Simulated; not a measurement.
# Al2In2Te4, PBEsol: a self-consistent calculation at fixed positions

Program: an electronic-structure code (development build), plane waves with its own PAW datasets. The cell is disordered. It was generated, and needn't be a real material.

## Input

Lengths are in Å, energies in eV and positions fractional. Keys for the starting density, mixing and convergence are left out.

```yaml
crystal:
  lattice:
    - [7.046072, 0.960325, -0.339843]
    - [-0.129134, 6.788372, -0.874599]
    - [-0.582996, -0.771848, 5.840973]
  atoms:
    - { symbol: Al, position: [0.360248, 0.49677, 0.353561] }
    - { symbol: Al, position: [0.778872, 0.64955, 0.382022] }
    - { symbol: In, position: [0.148176, 0.825999, 0.847786] }
    - { symbol: In, position: [0.402188, 0.968174, 0.39019] }
    - { symbol: Te, position: [0.119697, 0.339278, 0.849604] }
    - { symbol: Te, position: [0.662582, 0.516012, 0.81986] }
    - { symbol: Te, position: [0.92964, 0.060694, 0.342106] }
    - { symbol: Te, position: [0.550907, 0.108926, 0.958932] }
kpoints:
  mp_grid: { grid: [3, 3, 3], shift: [0.0, 0.5, 0.0] }
magnetization:
  spin_polarized: false
scf:
  occupations: { method: fermi_dirac }
  lower_state_search: "off"
hamiltonian:
  pseudopotentials: { kind: paw }
  xc: pbesol
basis:
  ecutwfc: 420
```

## Result

- Free energy: -39703.4971 eV per cell, -4962.9371 eV per atom (its zero depends on the PAW datasets)
- Energy extrapolated to zero smearing: -39703.4019 eV per cell
- Valence electrons: 96
- k-points at the start of the run: 14
- Spin: not polarised

Electrons near each atom are the smooth valence density's integral over a sphere (radii in Å: Al 1.40, In 1.40, Te 1.40). The spheres may overlap, only waves up to 11 Å⁻¹ are summed, and the values aren't ionic charges.

| Atom | Electrons |
|---|---|
| Al 1 | 1.57 |
| Al 2 | 1.55 |
| In 3 | 11.25 |
| In 4 | 11.27 |
| Te 5 | 13.91 |
| Te 6 | 13.92 |
| Te 7 | 13.92 |
| Te 8 | 13.90 |

Long-wave Fourier components of the smooth valence density, as its integral over the cell times exp(-iG·r), in electrons:

| h k l | d, Å | Re | Im |
|---|---|---|---|
| 1 0 0 | 7.000 | -1.16 | -2.35 |
| 0 1 0 | 6.599 | 15.5 | -10.7 |
| 0 0 1 | 5.673 | 14.7 | 14.6 |
| 1 1 0 | 5.016 | 1.81 | -8.59 |
| 0 1 -1 | 4.922 | -10.1 | 17.0 |
| 1 0 -1 | 4.736 | -8.67 | 0.21 |
| 1 -1 0 | 4.612 | -4.87 | -5.84 |
| 1 1 -1 | 4.421 | -11.6 | 13.5 |
| 1 0 1 | 4.139 | -1.21 | -0.55 |
| 0 1 1 | 3.869 | -8.89 | -29.7 |
| 1 -1 1 | 3.721 | 4.52 | -7.44 |
| 2 0 0 | 3.500 | 10.7 | -17.3 |
| 1 -1 -1 | 3.452 | -17.0 | -7.08 |
| 1 1 1 | 3.325 | -1.61 | 4.10 |

This state isn't known to be the ground state.
